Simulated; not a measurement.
# O10V4Li2, r2SCAN +U: a self-consistent calculation at fixed positions

Program: an electronic-structure code (development build), plane waves with its own PAW datasets. The cell is strained, with displaced atoms. It was generated, and needn't be a real material.

## Input

Lengths are in Å, energies in eV and positions fractional. Keys for the starting density, mixing and convergence are left out.

```yaml
crystal:
  lattice:
    - [-11.02754254, -0.02796335, -0.00019494]
    - [-0.01228779, -4.86509928, 1.76690169]
    - [0.01235024, 4.8634511, 1.76236899]
  atoms:
    - { symbol: O, position: [0.87226468, 0.98933014, 0.08399019] }
    - { symbol: O, position: [0.13030877, 0.04073079, 0.96236339] }
    - { symbol: O, position: [0.3701073, 0.0587091, 0.96675298] }
    - { symbol: O, position: [0.61552284, 0.96126918, 0.0437476] }
    - { symbol: V, position: [0.59445013, 0.76109541, 0.20936055] }
    - { symbol: V, position: [0.4103428, 0.25313369, 0.83600792] }
    - { symbol: V, position: [0.09408861, 0.20234859, 0.79904276] }
    - { symbol: V, position: [0.90522952, 0.78796996, 0.19389829] }
    - { symbol: O, position: [0.91236802, 0.27841422, 0.79888535] }
    - { symbol: O, position: [0.06579879, 0.79137405, 0.25593722] }
    - { symbol: O, position: [0.43113799, 0.75801684, 0.21322199] }
    - { symbol: O, position: [0.57248615, 0.2482347, 0.75420607] }
    - { symbol: Li, position: [0.2528501, 0.92380653, 0.13354771] }
    - { symbol: Li, position: [0.75047473, 0.12547483, 0.92073714] }
    - { symbol: O, position: [0.75196908, 0.70028637, 0.28375618] }
    - { symbol: O, position: [0.25302001, 0.28692093, 0.70884007] }
kpoints:
  mp_grid: { grid: [2, 5, 5], shift: [0.0, 0.0, 0.5] }
magnetization:
  spin_polarized: false
scf:
  occupations: { method: fermi_dirac, width: 0.0447 }
  lower_state_search: "off"
hamiltonian:
  pseudopotentials: { kind: paw }
  xc: r2scan
  hubbard:
    projectors: all-electron-ortho-atomic
    sites: [{ species: V, l: d, u_eff: 5.33 }]
basis:
  ecutwfc: 500
```

## Result

- Free energy: -17752.6635 eV per cell, -1109.5415 eV per atom (its zero depends on the PAW datasets)
- Energy extrapolated to zero smearing: -17752.6446 eV per cell
- Valence electrons: 118
- k-points at the start of the run: 26
- Spin: not polarised

Electrons near each atom are the smooth valence density's integral over a sphere (radii in Å: O 0.95, V 1.40, Li 1.40). The spheres may overlap, only waves up to 11 Å⁻¹ are summed, and the values aren't ionic charges.

| Atom | Electrons |
|---|---|
| O 1 | 5.82 |
| O 2 | 5.76 |
| O 3 | 5.71 |
| O 4 | 5.59 |
| V 5 | 14.19 |
| V 6 | 14.39 |
| V 7 | 13.81 |
| V 8 | 14.89 |
| O 9 | 5.91 |
| O 10 | 5.91 |
| O 11 | 5.97 |
| O 12 | 5.98 |
| Li 13 | 3.49 |
| Li 14 | 3.38 |
| O 15 | 5.80 |
| O 16 | 5.74 |

Eigenvalues of the Hubbard occupation matrices (for one spin):

- V 5 3d: 0.22 0.25 0.31 0.36 0.45
- V 6 3d: 0.25 0.28 0.32 0.36 0.38
- V 7 3d: 0.20 0.23 0.25 0.34 0.60
- V 8 3d: 0.21 0.28 0.33 0.35 0.40

Long-wave Fourier components of the smooth valence density, as its integral over the cell times exp(-iG·r), in electrons:

| h k l | d, Å | Re | Im |
|---|---|---|---|
| 1 0 0 | 11.027 | -0.84 | 0.71 |
| 2 0 0 | 5.514 | 13.8 | 0.81 |
| 0 1 -1 | 4.864 | -46.9 | -0.13 |
| 1 1 -1 | 4.459 | -6.34 | -1.00 |
| 1 -1 1 | 4.442 | 9.07 | -2.77 |
| 3 0 0 | 3.676 | -2.64 | 1.19 |
| 2 1 -1 | 3.657 | -19.0 | 0.52 |
| 2 -1 1 | 3.639 | -13.8 | -1.39 |
| 0 1 0 | 3.319 | 24.7 | -2.11 |
| 0 0 1 | 3.317 | 33.6 | -3.01 |
| 1 1 0 | 3.179 | -16.5 | -1.47 |
| 1 0 -1 | 3.178 | -21.5 | -0.16 |
| 1 -1 0 | 3.176 | 23.4 | -1.94 |
| 1 0 1 | 3.175 | 18.4 | -1.12 |

This state isn't known to be the ground state.
